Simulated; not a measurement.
# Cd4Br4S4Cu4, r2SCAN: a self-consistent calculation at fixed positions

Program: an electronic-structure code (development build), plane waves with its own PAW datasets. The cell is a known structure type with other elements put in, then strained and with its atoms displaced. It was generated, and needn't be a real material.

## Input

Lengths are in Å, energies in eV and positions fractional. Keys for the starting density, mixing and convergence are left out.

```yaml
crystal:
  lattice:
    - [10.056508, 0.320673, 0.082313]
    - [0.294235, 9.390797, -0.161549]
    - [0.034031, -0.07279, 4.21966]
  atoms:
    - { symbol: Cd, position: [0.247749, 0.20734, 0.528436] }
    - { symbol: Cd, position: [0.766476, 0.769379, 0.480098] }
    - { symbol: Br, position: [0.252297, 0.968989, 0.950244] }
    - { symbol: Br, position: [0.74055, 0.024022, 0.955471] }
    - { symbol: Cd, position: [0.493292, 0.5117, 0.536267] }
    - { symbol: Cd, position: [0.00708, 0.519474, 0.505849] }
    - { symbol: S, position: [0.492854, 0.249698, 0.535669] }
    - { symbol: S, position: [0.510436, 0.753631, 0.471685] }
    - { symbol: S, position: [0.97214, 0.751698, 0.540756] }
    - { symbol: S, position: [0.979473, 0.278131, 0.49064] }
    - { symbol: Br, position: [0.258079, 0.51045, 0.065886] }
    - { symbol: Br, position: [0.752933, 0.458235, 0.966863] }
    - { symbol: Cu, position: [0.56938, 0.224401, 0.957112] }
    - { symbol: Cu, position: [0.430867, 0.801405, 0.997721] }
    - { symbol: Cu, position: [0.085252, 0.779123, 0.958484] }
    - { symbol: Cu, position: [0.924308, 0.227567, 0.941762] }
kpoints:
  mp_grid: { grid: [2, 2, 4], shift: [0.0, 0.0, 0.0] }
magnetization:
  spin_polarized: false
scf:
  occupations: { method: fermi_dirac, width: 0.0202 }
  lower_state_search: "off"
hamiltonian:
  pseudopotentials: { kind: paw }
  xc: r2scan
basis:
  ecutwfc: 500
```

## Result

- Free energy: -74398.2641 eV per cell, -4649.8915 eV per atom (its zero depends on the PAW datasets)
- Energy extrapolated to zero smearing: -74398.2641 eV per cell
- Valence electrons: 208
- k-points at the start of the run: 12
- Spin: not polarised

Electrons near each atom are the smooth valence density's integral over a sphere (radii in Å: Cd 1.40, Br 1.40, S 1.32, Cu 1.40). The spheres may overlap, only waves up to 11 Å⁻¹ are summed, and the values aren't ionic charges.

| Atom | Electrons |
|---|---|
| Cd 1 | 18.53 |
| Cd 2 | 18.89 |
| Br 3 | 6.16 |
| Br 4 | 6.11 |
| Cd 5 | 18.75 |
| Cd 6 | 18.97 |
| S 7 | 5.64 |
| S 8 | 5.48 |
| S 9 | 5.90 |
| S 10 | 5.57 |
| Br 11 | 6.05 |
| Br 12 | 6.09 |
| Cu 13 | 18.76 |
| Cu 14 | 18.59 |
| Cu 15 | 18.42 |
| Cu 16 | 18.61 |

Long-wave Fourier components of the smooth valence density, as its integral over the cell times exp(-iG·r), in electrons:

| h k l | d, Å | Re | Im |
|---|---|---|---|
| 1 0 0 | 10.040 | 0.21 | -0.81 |
| 0 1 0 | 9.372 | -16.5 | 2.45 |
| 1 1 0 | 7.079 | -4.08 | -0.07 |
| 1 -1 0 | 6.644 | -3.08 | -5.05 |
| 2 0 0 | 5.020 | 37.5 | 4.60 |
| 0 2 0 | 4.686 | -57.7 | -0.77 |
| 2 1 0 | 4.547 | -31.5 | 1.92 |
| 1 2 0 | 4.354 | -4.31 | -8.22 |
| 2 -1 0 | 4.313 | -30.6 | -1.21 |
| 0 0 1 | 4.217 | 1.57 | 22.5 |
| 1 -2 0 | 4.147 | -2.69 | -1.90 |
| 1 0 1 | 3.913 | -4.41 | 1.24 |
| 0 1 -1 | 3.898 | 27.0 | -5.83 |
| 1 0 -1 | 3.864 | -4.57 | -2.91 |

This state isn't known to be the ground state.
